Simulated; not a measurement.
# Pt3Ti3Ge3, PBEsol: a self-consistent calculation at fixed positions

Program: an electronic-structure code (development build), plane waves with its own PAW datasets. The cell is a known structure type with other elements put in, at an estimated volume. It was generated, and needn't be a real material.

## Input

Lengths are in Å, energies in eV and positions fractional. Keys for the starting density, mixing and convergence are left out.

```yaml
crystal:
  lattice:
    - [6.570765, 0.0, 0.0]
    - [-3.285382, 5.690453, 0.0]
    - [0.0, 0.0, 3.681738]
  atoms:
    - { symbol: Pt, position: [0.2585, 0.0, 0.5] }
    - { symbol: Pt, position: [0.7415, 0.7415, 0.5] }
    - { symbol: Pt, position: [0.0, 0.2585, 0.5] }
    - { symbol: Ti, position: [0.5863, 0.0, 0.0] }
    - { symbol: Ti, position: [0.4137, 0.4137, 0.0] }
    - { symbol: Ti, position: [0.0, 0.5863, 0.0] }
    - { symbol: Ge, position: [0.33333, 0.66667, 0.5] }
    - { symbol: Ge, position: [0.66667, 0.33333, 0.5] }
    - { symbol: Ge, position: [0.0, 0.0, 0.0] }
kpoints:
  mp_grid: { grid: [3, 3, 5], shift: [0.0, 0.0, 0.0] }
magnetization:
  spin_polarized: false
scf:
  occupations: { method: fermi_dirac }
  lower_state_search: "off"
hamiltonian:
  pseudopotentials: { kind: paw }
  xc: pbesol
basis:
  ecutwfc: 420
```

## Result

- Free energy: -57340.9641 eV per cell, -6371.2182 eV per atom (its zero depends on the PAW datasets)
- Energy extrapolated to zero smearing: -57340.8764 eV per cell
- Valence electrons: 132
- k-points at the start of the run: 9
- Spin: not polarised

Electrons near each atom are the smooth valence density's integral over a sphere (radii in Å: Pt 1.40, Ti 1.40, Ge 1.40). The spheres may overlap, only waves up to 11 Å⁻¹ are summed, and the values aren't ionic charges.

| Atom | Electrons |
|---|---|
| Pt 1 | 17.29 |
| Pt 2 | 17.29 |
| Pt 3 | 17.29 |
| Ti 4 | 10.89 |
| Ti 5 | 10.89 |
| Ti 6 | 10.89 |
| Ge 7 | 13.56 |
| Ge 8 | 13.56 |
| Ge 9 | 13.65 |

Long-wave Fourier components of the smooth valence density, as the integral over the cell of the density times exp(-iG·r), in electrons:

| h k l | d, Å | Re | Im |
|---|---|---|---|
| 0 1 0 | 5.691 | 6.52 | 0.00 |
| 1 0 0 | 5.691 | 6.52 | 0.00 |
| 1 -1 0 | 5.691 | 6.52 | 0.00 |
| 0 0 1 | 3.682 | -23.7 | 0.00 |
| 1 -2 0 | 3.285 | 7.85 | -9.82 |
| 1 1 0 | 3.285 | 7.85 | -9.82 |
| 2 -1 0 | 3.285 | 7.85 | 9.82 |
| 0 1 1 | 3.091 | 4.44 | 0.00 |
| 0 1 -1 | 3.091 | 4.44 | 0.00 |
| 1 0 1 | 3.091 | 4.44 | 0.00 |
| 1 0 -1 | 3.091 | 4.44 | 0.00 |
| 1 -1 1 | 3.091 | 4.44 | 0.00 |
| 1 -1 -1 | 3.091 | 4.44 | 0.00 |
| 0 2 0 | 2.845 | 3.15 | 0.00 |

This state isn't known to be the ground state.
